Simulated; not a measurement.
# Cu4CdYbHf2Zn4, a composed functional: a self-consistent calculation at fixed positions

Program: an electronic-structure code (development build), plane waves with its own PAW datasets. The cell is a stack of two films. It was generated, and needn't be a real material.

## Input

Lengths are in Å, energies in eV and positions fractional. Keys for the starting density, mixing and convergence are left out.

```yaml
crystal:
  lattice:
    - [5.160327, -0.031728, -0.054114]
    - [2.607641, -4.438346, -0.002319]
    - [-0.096802, -0.051098, 9.25154]
  atoms:
    - { symbol: Cu, position: [0.8194, 0.641562, 0.084869] }
    - { symbol: Cu, position: [0.317212, 0.650431, 0.081855] }
    - { symbol: Cu, position: [0.819251, 0.149077, 0.077862] }
    - { symbol: Cu, position: [0.976748, 0.8237, 0.297928] }
    - { symbol: Cd, position: [0.642735, 0.477511, 0.352402] }
    - { symbol: Yb, position: [0.324501, 0.140915, 0.241073] }
    - { symbol: Hf, position: [0.673754, 0.304518, 0.73306] }
    - { symbol: Hf, position: [0.996632, 0.644102, 0.84296] }
    - { symbol: Zn, position: [0.163518, 0.801934, 0.554975] }
    - { symbol: Zn, position: [0.171639, 0.306524, 0.555814] }
    - { symbol: Zn, position: [0.34589, 0.96099, 0.785211] }
    - { symbol: Zn, position: [0.656629, 0.816423, 0.554328] }
kpoints:
  mp_grid: { grid: [4, 4, 2], shift: [0.0, 0.5, 0.0] }
magnetization:
  spin_polarized: false
scf:
  occupations: { method: fermi_dirac }
  lower_state_search: "off"
hamiltonian:
  pseudopotentials: { kind: paw }
  xc:
    exchange: { pbe: { weight: 1.0, kappa: 0.458, mu: 0.2259 } }
    correlation: lda
basis:
  ecutwfc: 420
```

## Result

- Free energy: -93761.2198 eV per cell, -7813.4350 eV per atom (its zero depends on the PAW datasets)
- Energy extrapolated to zero smearing: -93761.0530 eV per cell
- Valence electrons: 220
- k-points at the start of the run: 16
- Spin: not polarised

Electrons near each atom are the smooth valence density's integral over a sphere (radii in Å: Cu 1.40, Cd 1.40, Yb 1.40, Hf 1.40, Zn 1.40). The spheres may overlap, only waves up to 11 Å⁻¹ are summed, and the values aren't ionic charges.

| Atom | Electrons |
|---|---|
| Cu 1 | 18.76 |
| Cu 2 | 18.62 |
| Cu 3 | 18.56 |
| Cu 4 | 18.61 |
| Cd 5 | 18.87 |
| Yb 6 | 22.10 |
| Hf 7 | 23.89 |
| Hf 8 | 24.02 |
| Zn 9 | 11.51 |
| Zn 10 | 11.47 |
| Zn 11 | 11.40 |
| Zn 12 | 11.55 |

Long-wave Fourier components of the smooth valence density, as its integral over the cell times exp(-iG·r), in electrons:

| h k l | d, Å | Re | Im |
|---|---|---|---|
| 0 0 1 | 9.250 | 13.7 | -14.6 |
| 0 0 2 | 4.625 | -27.3 | -19.7 |
| 1 1 0 | 4.481 | 8.45 | 12.0 |
| 1 0 0 | 4.432 | 14.7 | 14.6 |
| 0 1 0 | 4.422 | -13.3 | 18.8 |
| 1 1 -1 | 4.053 | 7.66 | 11.4 |
| 1 0 -1 | 4.035 | 19.0 | 7.10 |
| 1 1 1 | 4.013 | 0.46 | 11.0 |
| 0 1 1 | 4.007 | -3.67 | 1.96 |
| 0 1 -1 | 3.972 | -12.9 | 17.7 |
| 1 0 1 | 3.961 | 8.74 | 9.86 |
| 1 0 -2 | 3.239 | 10.9 | -7.10 |
| 1 1 -2 | 3.239 | 8.30 | 2.76 |
| 0 1 2 | 3.214 | -20.5 | 13.6 |

This state isn't known to be the ground state.
